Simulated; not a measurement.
# HfI, r2SCAN0: a self-consistent calculation at fixed positions

Program: an electronic-structure code (development build), plane waves with its own PAW datasets. The cell is a known structure type with other elements put in, at an estimated volume. It was generated, and needn't be a real material.

## Input

Lengths are in Å, energies in eV and positions fractional. Keys for the starting density, mixing and convergence are left out.

```yaml
crystal:
  lattice:
    - [0.0, 3.253089, 3.253089]
    - [3.253089, 0.0, 3.253089]
    - [3.253089, 3.253089, 0.0]
  atoms:
    - { symbol: Hf, position: [0.0, 0.0, 0.0] }
    - { symbol: I, position: [0.5, 0.5, 0.5] }
kpoints:
  mp_grid: { grid: [3, 3, 3], shift: [0, 0, 0] }
magnetization:
  spin_polarized: false
scf:
  occupations: { method: fermi_dirac }
hamiltonian:
  pseudopotentials: { kind: paw }
  xc: r2scan0
basis:
  ecutwfc: 500
```

## Result

The hybrid ran on the mesh above. Its free energy and density were then corrected to a 5×5×5 mesh, by adding the change that an r2SCAN run showed between the two meshes.

- Free energy: -23253.9168 eV per cell, -11626.9584 eV per atom (its zero depends on the PAW datasets)
- Valence electrons: 43
- k-points at the start of the run: 4
- Spin: not polarised

Electrons near each atom are the smooth valence density's integral over a sphere (radii in Å: Hf 1.40, I 1.40). The spheres may overlap, only waves up to 11 Å⁻¹ are summed, and the values aren't ionic charges.

| Atom | Electrons |
|---|---|
| Hf 1 | 23.55 |
| I 2 | 15.04 |

Long-wave Fourier components of the smooth valence density, as its integral over the cell times exp(-iG·r), in electrons:

| h k l | d, Å | Re | Im |
|---|---|---|---|
| 0 0 1 | 3.756 | 7.68 | 0.00 |
| 0 1 0 | 3.756 | 7.68 | 0.00 |
| 1 0 0 | 3.756 | 7.68 | 0.00 |
| 1 1 1 | 3.756 | 7.68 | 0.00 |
| 0 1 1 | 3.253 | 28.8 | 0.00 |
| 1 0 1 | 3.253 | 28.8 | 0.00 |
| 1 1 0 | 3.253 | 28.8 | 0.00 |
| 0 1 -1 | 2.300 | 21.8 | 0.00 |
| 1 0 -1 | 2.300 | 21.8 | 0.00 |
| 1 1 2 | 2.300 | 21.8 | 0.00 |
| 1 2 1 | 2.300 | 21.8 | 0.00 |
| 1 -1 0 | 2.300 | 21.8 | 0.00 |
| 2 1 1 | 2.300 | 21.8 | 0.00 |
| 1 1 -1 | 1.962 | 5.65 | 0.00 |

This state isn't known to be the ground state.
